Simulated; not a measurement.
# CeBr2Rb, PBEsol: a self-consistent calculation at fixed positions

Program: an electronic-structure code (development build), plane waves with its own PAW datasets. The cell is a known structure type with other elements put in, at an estimated volume. It was generated, and needn't be a real material.

## Input

Lengths are in Å, energies in eV and positions fractional. Keys for the starting density, mixing and convergence are left out.

```yaml
crystal:
  lattice:
    - [2.284285, 3.956496, 0.0]
    - [-2.284285, 3.956496, 0.0]
    - [0.0, -2.637664, 8.18988]
  atoms:
    - { symbol: Ce, position: [0.5, 0.5, 0.5] }
    - { symbol: Br, position: [0.2334, 0.2334, 0.7002] }
    - { symbol: Br, position: [0.7666, 0.7666, 0.2998] }
    - { symbol: Rb, position: [0.0, 0.0, 0.0] }
kpoints:
  mp_grid: { grid: [5, 5, 3], shift: [0.5, 0.5, 0.5] }
magnetization:
  spin_polarized: false
scf:
  occupations: { method: fermi_dirac, width: 0.0243 }
  lower_state_search: "off"
hamiltonian:
  pseudopotentials: { kind: paw }
  xc: pbesol
basis:
  ecutwfc: 420
```

## Result

- Free energy: -15179.1979 eV per cell, -3794.7995 eV per atom (its zero depends on the PAW datasets)
- Energy extrapolated to zero smearing: -15179.1812 eV per cell
- Valence electrons: 35
- k-points at the start of the run: 24
- Spin: not polarised

Electrons near each atom are the smooth valence density's integral over a sphere (radii in Å: Ce 1.40, Br 1.40, Rb 1.40). The spheres may overlap, only waves up to 11 Å⁻¹ are summed, and the values aren't ionic charges.

| Atom | Electrons |
|---|---|
| Ce 1 | 9.33 |
| Br 2 | 6.09 |
| Br 3 | 6.09 |
| Rb 4 | 7.45 |

Long-wave Fourier components of the smooth valence density, as its integral over the cell times exp(-iG·r), in electrons:

| h k l | d, Å | Re | Im |
|---|---|---|---|
| 0 0 1 | 8.190 | -6.34 | 0.00 |
| 0 0 2 | 4.095 | 5.43 | 0.00 |
| 0 1 0 | 3.906 | -0.24 | 0.00 |
| 1 0 0 | 3.906 | -0.24 | 0.00 |
| 1 1 -1 | 3.906 | -0.24 | 0.00 |
| 0 1 -1 | 3.766 | 3.76 | 0.00 |
| 1 0 -1 | 3.766 | 3.76 | 0.00 |
| 1 1 0 | 3.766 | 3.77 | 0.00 |
| 0 1 1 | 3.326 | 16.3 | 0.00 |
| 1 0 1 | 3.326 | 16.3 | 0.00 |
| 1 1 -2 | 3.326 | 16.2 | 0.00 |
| 0 1 -2 | 3.082 | 2.41 | 0.00 |
| 1 0 -2 | 3.082 | 2.41 | 0.00 |
| 1 1 1 | 3.082 | 2.40 | 0.00 |

This state isn't known to be the ground state.
